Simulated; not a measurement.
# TmCs3O8V2, r2SCAN: a self-consistent calculation at fixed positions

Program: an electronic-structure code (development build), plane waves with its own PAW datasets. The cell is a known structure type with other elements put in, at an estimated volume. It was generated, and needn't be a real material.

## Input

Lengths are in Å, energies in eV and positions fractional. Keys for the starting density, mixing and convergence are left out.

```yaml
crystal:
  lattice:
    - [3.053527, 5.288863, 0.0]
    - [-3.053527, 5.288863, 0.0]
    - [0.0, 0.0, 7.897597]
  atoms:
    - { symbol: Tm, position: [0.0, 0.0, 0.5] }
    - { symbol: Cs, position: [0.6667, 0.6666, 0.7033] }
    - { symbol: Cs, position: [0.3333, 0.3334, 0.2967] }
    - { symbol: O, position: [0.6667, 0.6666, 0.037] }
    - { symbol: O, position: [0.3333, 0.3334, 0.963] }
    - { symbol: O, position: [0.174, 0.652, 0.6712] }
    - { symbol: O, position: [0.174, 0.174, 0.6712] }
    - { symbol: O, position: [0.652, 0.174, 0.6712] }
    - { symbol: O, position: [0.826, 0.348, 0.3288] }
    - { symbol: O, position: [0.348, 0.826, 0.3288] }
    - { symbol: O, position: [0.826, 0.826, 0.3288] }
    - { symbol: V, position: [0.6667, 0.6666, 0.2515] }
    - { symbol: V, position: [0.3333, 0.3334, 0.7485] }
    - { symbol: Cs, position: [0.0, 0.0, 0.0] }
kpoints:
  mp_grid: { grid: [4, 4, 3], shift: [0.0, 0.0, 0.5] }
magnetization:
  spin_polarized: false
scf:
  occupations: { method: fermi_dirac }
  lower_state_search: standard
hamiltonian:
  pseudopotentials: { kind: paw }
  xc: r2scan
basis:
  ecutwfc: 500
```

## Result

- Free energy: -40378.6115 eV per cell, -2884.1865 eV per atom (its zero depends on the PAW datasets)
- Energy extrapolated to zero smearing: -40378.4272 eV per cell
- Valence electrons: 124
- k-points at the start of the run: 17
- Spin: not polarised

Electrons near each atom are the smooth valence density's integral over a sphere (radii in Å: Tm 1.40, Cs 1.40, O 0.95, V 1.40). The spheres may overlap, only waves up to 11 Å⁻¹ are summed, and the values aren't ionic charges.

| Atom | Electrons |
|---|---|
| Tm 1 | 20.82 |
| Cs 2 | 6.75 |
| Cs 3 | 6.75 |
| O 4 | 5.68 |
| O 5 | 5.68 |
| O 6 | 5.70 |
| O 7 | 5.70 |
| O 8 | 5.70 |
| O 9 | 5.70 |
| O 10 | 5.70 |
| O 11 | 5.70 |
| V 12 | 14.12 |
| V 13 | 14.12 |
| Cs 14 | 6.68 |

Long-wave Fourier components of the smooth valence density, as its integral over the cell times exp(-iG·r), in electrons:

| h k l | d, Å | Re | Im |
|---|---|---|---|
| 0 0 1 | 7.898 | -23.7 | 0.00 |
| 0 1 0 | 5.289 | 7.06 | 0.00 |
| 1 0 0 | 5.289 | 7.08 | 0.00 |
| 1 1 0 | 5.289 | 7.08 | 0.00 |
| 0 1 1 | 4.394 | 1.24 | 0.00 |
| 0 1 -1 | 4.394 | -38.6 | 0.00 |
| 1 0 1 | 4.394 | 1.25 | 0.00 |
| 1 0 -1 | 4.394 | -38.6 | 0.00 |
| 1 1 1 | 4.394 | -38.6 | 0.00 |
| 1 1 -1 | 4.394 | 1.25 | 0.00 |
| 0 0 2 | 3.949 | -12.2 | 0.00 |
| 0 1 2 | 3.164 | 23.7 | 0.00 |
| 0 1 -2 | 3.164 | 25.5 | 0.00 |
| 1 0 2 | 3.164 | 23.7 | 0.00 |

This state isn't known to be the ground state.
